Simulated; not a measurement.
# Mn2O6Ca2, PBE +U: a self-consistent calculation at fixed positions

Program: an electronic-structure code (development build), plane waves with its own PAW datasets. The cell is a known structure type with other elements put in, at an estimated volume. It was generated, and needn't be a real material.

## Input

Lengths are in Å, energies in eV and positions fractional. Keys for the starting density, mixing and convergence are left out.

```yaml
crystal:
  lattice:
    - [0.0, 3.86113456, 3.86113456]
    - [3.86113456, 0.0, 3.86113456]
    - [3.86113456, 3.86113456, 0.0]
  atoms:
    - { symbol: Mn, position: [0.0, 0.0, 0.0], spin: 3.0 }
    - { symbol: Mn, position: [0.5, 0.5, 0.5], spin: 3.0 }
    - { symbol: O, position: [0.75, 0.25, 0.25] }
    - { symbol: O, position: [0.25, 0.75, 0.75] }
    - { symbol: O, position: [0.25, 0.75, 0.25] }
    - { symbol: O, position: [0.75, 0.25, 0.75] }
    - { symbol: O, position: [0.25, 0.25, 0.75] }
    - { symbol: O, position: [0.75, 0.75, 0.25] }
    - { symbol: Ca, position: [0.25, 0.25, 0.25] }
    - { symbol: Ca, position: [0.75, 0.75, 0.75] }
kpoints:
  mp_grid: { grid: [4, 4, 4], shift: [0.0, 0.0, 0.0] }
magnetization:
  spin_polarized: true
scf:
  occupations: { method: fermi_dirac }
hamiltonian:
  pseudopotentials: { kind: paw }
  xc: pbe
  hubbard:
    projectors: all-electron-ortho-atomic
    sites: [{ species: Mn, l: d, u_eff: 5.91 }]
basis:
  ecutwfc: 420
```

## Result

- Free energy: -14835.6000 eV per cell, -1483.5600 eV per atom (its zero depends on the PAW datasets)
- Energy extrapolated to zero smearing: -14835.5372 eV per cell
- Valence electrons: 86
- k-points at the start of the run: 8
- Spin: collinear
- Total spin moment of the cell: about 6.3 μB

Electrons near each atom are the smooth valence density's integral over a sphere (radii in Å: Mn 1.40, O 0.95, Ca 1.40). The spheres may overlap, only waves up to 11 Å⁻¹ are summed, and the values aren't ionic charges. The spin moments are the program's own, from other spheres that don't overlap.

| Atom | Electrons | Spin moment, μB |
|---|---|---|
| Mn 1 | 15.44 | 3.21 |
| Mn 2 | 15.44 | 3.21 |
| O 3 | 5.67 | -0.18 |
| O 4 | 5.67 | -0.18 |
| O 5 | 5.67 | -0.18 |
| O 6 | 5.67 | -0.18 |
| O 7 | 5.67 | -0.18 |
| O 8 | 5.67 | -0.18 |
| Ca 9 | 8.33 | 0.01 |
| Ca 10 | 8.33 | 0.01 |

Long-wave Fourier components of the smooth valence density, as its integral over the cell times exp(-iG·r), in electrons:

| h k l | d, Å | Re | Im |
|---|---|---|---|
| 0 1 1 | 3.861 | 19.8 | 0.00 |
| 1 0 1 | 3.861 | 19.8 | 0.00 |
| 1 1 0 | 3.861 | 19.8 | 0.00 |
| 0 1 -1 | 2.730 | 21.0 | 0.00 |
| 1 0 -1 | 2.730 | 21.0 | 0.00 |
| 1 1 2 | 2.730 | 21.0 | 0.00 |
| 1 2 1 | 2.730 | 21.0 | 0.00 |
| 1 -1 0 | 2.730 | 21.0 | 0.00 |
| 2 1 1 | 2.730 | 21.0 | 0.00 |
| 0 0 2 | 2.229 | -12.6 | 0.00 |
| 0 2 0 | 2.229 | -12.6 | 0.00 |
| 2 0 0 | 2.229 | -12.6 | 0.00 |
| 2 2 2 | 2.229 | -12.6 | 0.00 |
| 0 2 2 | 1.931 | 38.3 | 0.00 |

This state isn't known to be the ground state.
